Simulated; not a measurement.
# N2C8Mg2, PBE: a self-consistent calculation at fixed positions

Program: an electronic-structure code (development build), plane waves with its own PAW datasets. The cell is a known structure type with other elements put in, at an estimated volume. It was generated, and needn't be a real material.

## Input

Lengths are in Å, energies in eV and positions fractional. Keys for the starting density, mixing and convergence are left out.

```yaml
crystal:
  lattice:
    - [-2.942314, 2.97616, 3.124629]
    - [2.942314, -2.97616, 3.124629]
    - [2.942314, 2.97616, -3.124629]
  atoms:
    - { symbol: "N", position: [0.2722, 0.25, 0.0222] }
    - { symbol: "N", position: [0.7278, 0.75, 0.9778] }
    - { symbol: C, position: [0.272, 0.545, 0.317] }
    - { symbol: C, position: [0.728, 0.455, 0.683] }
    - { symbol: C, position: [0.728, 0.045, 0.273] }
    - { symbol: C, position: [0.272, 0.955, 0.727] }
    - { symbol: C, position: [0.188, 0.988, 0.2] }
    - { symbol: C, position: [0.288, 0.488, 0.8] }
    - { symbol: C, position: [0.812, 0.012, 0.8] }
    - { symbol: C, position: [0.712, 0.512, 0.2] }
    - { symbol: Mg, position: [0.5, 0.0, 0.5] }
    - { symbol: Mg, position: [0.0, 0.5, 0.5] }
kpoints:
  mp_grid: { grid: [4, 4, 4], shift: [0.5, 0.5, 0.5] }
magnetization:
  spin_polarized: false
scf:
  occupations: { method: fermi_dirac }
  lower_state_search: "off"
hamiltonian:
  pseudopotentials: { kind: paw }
  xc: pbe
basis:
  ecutwfc: 420
```

## Result

- Free energy: -6577.6471 eV per cell, -548.1373 eV per atom (its zero depends on the PAW datasets)
- Energy extrapolated to zero smearing: -6577.5370 eV per cell
- Valence electrons: 62
- k-points at the start of the run: 17
- Spin: not polarised

Electrons near each atom are the smooth valence density's integral over a sphere (radii in Å: N 1.02, C 1.06, Mg 1.40). The spheres may overlap, only waves up to 11 Å⁻¹ are summed, and the values aren't ionic charges.

| Atom | Electrons |
|---|---|
| N 1 | 4.69 |
| N 2 | 4.69 |
| C 3 | 3.44 |
| C 4 | 3.44 |
| C 5 | 3.44 |
| C 6 | 3.44 |
| C 7 | 3.30 |
| C 8 | 3.30 |
| C 9 | 3.30 |
| C 10 | 3.30 |
| Mg 11 | 11.28 |
| Mg 12 | 11.28 |

Long-wave Fourier components of the smooth valence density, as its integral over the cell times exp(-iG·r), in electrons:

| h k l | d, Å | Re | Im |
|---|---|---|---|
| 0 1 -1 | 4.310 | 1.88 | 0.00 |
| 1 0 0 | 4.310 | -1.88 | 0.00 |
| 0 0 1 | 4.185 | -8.51 | 0.00 |
| 1 -1 0 | 4.185 | -8.51 | 0.00 |
| 1 1 -1 | 3.125 | 7.95 | 0.00 |
| 1 -1 1 | 2.976 | 21.6 | 0.00 |
| 1 -1 -1 | 2.942 | 21.8 | 0.00 |
| 0 2 -1 | 2.504 | -14.5 | 0.00 |
| 1 1 0 | 2.504 | -14.5 | 0.00 |
| 1 1 -2 | 2.504 | -14.5 | 0.00 |
| 2 0 -1 | 2.504 | -14.5 | 0.00 |
| 0 1 -2 | 2.444 | 0.62 | 0.00 |
| 1 0 1 | 2.444 | -0.62 | 0.00 |
| 1 -2 1 | 2.444 | 0.62 | 0.00 |

This state isn't known to be the ground state.
